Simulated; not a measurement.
# Ti2Gd2B2, a composed functional: a self-consistent calculation at fixed positions

Program: an electronic-structure code (development build), plane waves with its own PAW datasets. The cell is a known structure type with other elements put in, then strained and with its atoms displaced. It was generated, and needn't be a real material.

## Input

Lengths are in Å, energies in eV and positions fractional. Keys for the starting density, mixing and convergence are left out.

```yaml
crystal:
  lattice:
    - [3.929571, 0.03006, 0.016805]
    - [0.03006, 3.823563, -0.013929]
    - [0.031733, -0.026302, 7.149616]
  atoms:
    - { symbol: Ti, position: [0.742323, 0.238912, 0.002417], spin: 1.0 }
    - { symbol: Ti, position: [0.243617, 0.745921, 0.00692], spin: 1.0 }
    - { symbol: Gd, position: [0.254084, 0.250883, 0.654189], spin: 7.0 }
    - { symbol: Gd, position: [0.731024, 0.749849, 0.344899], spin: 7.0 }
    - { symbol: B, position: [0.248995, 0.245485, 0.253183], spin: 0.0 }
    - { symbol: B, position: [0.748187, 0.740694, 0.745851], spin: 0.0 }
kpoints:
  mp_grid: { grid: [3, 3, 2], shift: [0, 0, 0] }
magnetization:
  spin_polarized: true
scf:
  occupations: { method: fermi_dirac }
hamiltonian:
  pseudopotentials: { kind: paw }
  xc:
    exchange: pbe
    correlation: pbe
    exx: [{ coeff: 0.377, omega: 0.933 }, { coeff: 0.031 }]
basis:
  ecutwfc: 420
```

## Result

The hybrid ran on the mesh above. Its free energy and density were then corrected to a 5×5×3 mesh, by adding the change that a PBE run showed between the two meshes.

- Free energy: -23982.6951 eV per cell, -3997.1159 eV per atom (its zero depends on the PAW datasets)
- Valence electrons: 66
- k-points at the start of the run: 10
- Spin: collinear
- Total spin moment of the cell: about 16.2 μB

Electrons near each atom are the smooth valence density's integral over a sphere (radii in Å: Ti 1.40, Gd 1.40, B 1.15). The spheres may overlap, only waves up to 11 Å⁻¹ are summed, and the values aren't ionic charges. The spin moments are the program's own, from other spheres that don't overlap.

| Atom | Electrons | Spin moment, μB |
|---|---|---|
| Ti 1 | 10.89 | 0.81 |
| Ti 2 | 10.90 | 0.80 |
| Gd 3 | 15.76 | 7.16 |
| Gd 4 | 15.78 | 7.15 |
| B 5 | 2.55 | -0.09 |
| B 6 | 2.51 | -0.09 |

Long-wave Fourier components of the smooth valence density, as its integral over the cell times exp(-iG·r), in electrons:

| h k l | d, Å | Re | Im |
|---|---|---|---|
| 0 0 1 | 7.149 | 3.47 | -0.69 |
| 1 0 0 | 3.929 | -1.92 | -0.08 |
| 0 1 0 | 3.823 | 0.24 | 0.02 |
| 0 0 2 | 3.575 | 4.00 | -1.05 |
| 1 0 1 | 3.456 | 16.3 | 0.96 |
| 1 0 -1 | 3.431 | -14.5 | -0.77 |
| 0 1 -1 | 3.382 | -15.4 | 0.25 |
| 0 1 1 | 3.361 | 16.1 | -0.14 |
| 1 1 0 | 2.762 | -8.20 | 0.25 |
| 1 -1 0 | 2.719 | 7.97 | 0.88 |
| 1 0 2 | 2.656 | -17.0 | -0.85 |
| 1 0 -2 | 2.633 | 17.7 | 0.76 |
| 0 1 -2 | 2.621 | 16.9 | -0.14 |
| 0 1 2 | 2.602 | -16.1 | -0.04 |

This state isn't known to be the ground state.
